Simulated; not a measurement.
# Au4Zr2, a composed functional: a self-consistent calculation at fixed positions

Program: an electronic-structure code (development build), plane waves with its own PAW datasets. The cell is a known structure type with other elements put in, then strained and with its atoms displaced. It was generated, and needn't be a real material.

## Input

Lengths are in Å, energies in eV and positions fractional. Keys for the starting density, mixing and convergence are left out.

```yaml
crystal:
  lattice:
    - [-2.183818, 3.316505, 3.70954]
    - [4.32325, -0.051303, 0.018807]
    - [2.106512, 3.361613, -3.792535]
  atoms:
    - { symbol: Au, position: [0.192217, 0.181477, 0.873742] }
    - { symbol: Au, position: [0.609917, 0.136889, 0.288798] }
    - { symbol: Au, position: [0.779445, 0.821485, 0.119423] }
    - { symbol: Au, position: [0.394235, 0.843937, 0.725113] }
    - { symbol: Zr, position: [0.799642, 0.507586, 0.712157] }
    - { symbol: Zr, position: [0.217959, 0.487382, 0.308298] }
kpoints:
  mp_grid: { grid: [4, 5, 4], shift: [0.0, 0.0, 0.0] }
magnetization:
  spin_polarized: false
scf:
  occupations: { method: fermi_dirac, width: 0.1281 }
  lower_state_search: "off"
hamiltonian:
  pseudopotentials: { kind: paw }
  xc: { exchange: r2scan, correlation: pbe }
basis:
  ecutwfc: 500
```

## Result

- Free energy: -61037.1964 eV per cell, -10172.8661 eV per atom (its zero depends on the PAW datasets)
- Energy extrapolated to zero smearing: -61037.0908 eV per cell
- Valence electrons: 100
- k-points at the start of the run: 42
- Spin: not polarised

Electrons near each atom are the smooth valence density's integral over a sphere (radii in Å: Au 1.40, Zr 1.40). The spheres may overlap, only waves up to 11 Å⁻¹ are summed, and the values aren't ionic charges.

| Atom | Electrons |
|---|---|
| Au 1 | 18.29 |
| Au 2 | 18.29 |
| Au 3 | 18.33 |
| Au 4 | 18.31 |
| Zr 5 | 9.91 |
| Zr 6 | 9.89 |

Long-wave Fourier components of the smooth valence density, as its integral over the cell times exp(-iG·r), in electrons:

| h k l | d, Å | Re | Im |
|---|---|---|---|
| 0 0 1 | 5.055 | 11.1 | 1.11 |
| 1 0 0 | 4.931 | -11.5 | 0.83 |
| 0 1 0 | 3.761 | 13.9 | 0.67 |
| 1 0 -1 | 3.760 | -13.4 | -1.18 |
| 1 -1 -1 | 3.734 | 15.3 | 1.00 |
| 1 -1 0 | 3.667 | -2.44 | 4.78 |
| 0 1 1 | 3.590 | 4.36 | -0.26 |
| 1 0 1 | 3.338 | 28.7 | 2.93 |
| 0 1 -1 | 2.653 | 10.3 | 1.93 |
| 1 -1 -2 | 2.605 | 20.4 | 0.48 |
| 2 -1 -1 | 2.598 | -14.2 | -1.86 |
| 1 1 0 | 2.588 | -17.6 | -1.07 |
| 1 -1 1 | 2.538 | 24.5 | 0.77 |
| 0 0 2 | 2.528 | -25.1 | 2.59 |

This state isn't known to be the ground state.
